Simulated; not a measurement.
# Rh3Nb, PBE: a self-consistent calculation at fixed positions

Program: an electronic-structure code (development build), plane waves with its own PAW datasets. The cell is a known structure type with other elements put in, then strained and with its atoms displaced. It was generated, and needn't be a real material.

## Input

Lengths are in Å, energies in eV and positions fractional. Keys for the starting density, mixing and convergence are left out.

```yaml
crystal:
  lattice:
    - [3.931328, -0.06487, -0.018621]
    - [-0.06487, 3.82853, 0.002012]
    - [-0.018621, 0.002012, 3.704276]
  atoms:
    - { symbol: Rh, position: [0.047695, 0.477435, 0.509131] }
    - { symbol: Rh, position: [0.498312, 0.048271, 0.51112] }
    - { symbol: Rh, position: [0.536517, 0.529296, 0.998142] }
    - { symbol: Nb, position: [0.033167, 0.956278, 0.99869] }
kpoints:
  mp_grid: { grid: [5, 5, 5], shift: [0.0, 0.0, 0.5] }
magnetization:
  spin_polarized: false
scf:
  occupations: { method: fermi_dirac }
  lower_state_search: "off"
hamiltonian:
  pseudopotentials: { kind: paw }
  xc: pbe
basis:
  ecutwfc: 420
```

## Result

- Free energy: -23762.2682 eV per cell, -5940.5670 eV per atom (its zero depends on the PAW datasets)
- Energy extrapolated to zero smearing: -23762.2259 eV per cell
- Valence electrons: 64
- k-points at the start of the run: 63
- Spin: not polarised

Electrons near each atom are the smooth valence density's integral over a sphere (radii in Å: Rh 1.40, Nb 1.40). The spheres may overlap, only waves up to 11 Å⁻¹ are summed, and the values aren't ionic charges.

| Atom | Electrons |
|---|---|
| Rh 1 | 16.69 |
| Rh 2 | 16.67 |
| Rh 3 | 16.65 |
| Nb 4 | 11.67 |

Long-wave Fourier components of the smooth valence density, as its integral over the cell times exp(-iG·r), in electrons:

| h k l | d, Å | Re | Im |
|---|---|---|---|
| 1 0 0 | 3.929 | -4.62 | -2.81 |
| 0 1 0 | 3.827 | -4.72 | -0.90 |
| 0 0 1 | 3.704 | -4.10 | 1.80 |
| 1 -1 0 | 2.789 | -3.10 | -2.18 |
| 1 0 -1 | 2.709 | -3.38 | 4.17 |
| 1 1 0 | 2.697 | -4.06 | 0.79 |
| 1 0 1 | 2.682 | -3.05 | 3.73 |
| 0 1 1 | 2.663 | -3.20 | 7.62 |
| 0 1 -1 | 2.660 | -3.69 | 7.53 |
| 1 -1 -1 | 2.236 | 26.2 | -2.56 |
| 1 -1 1 | 2.220 | 25.9 | -4.11 |
| 1 1 -1 | 2.187 | 26.1 | -5.29 |
| 1 1 1 | 2.174 | 25.5 | -6.87 |
| 2 0 0 | 1.965 | 20.8 | -7.79 |

This state isn't known to be the ground state.
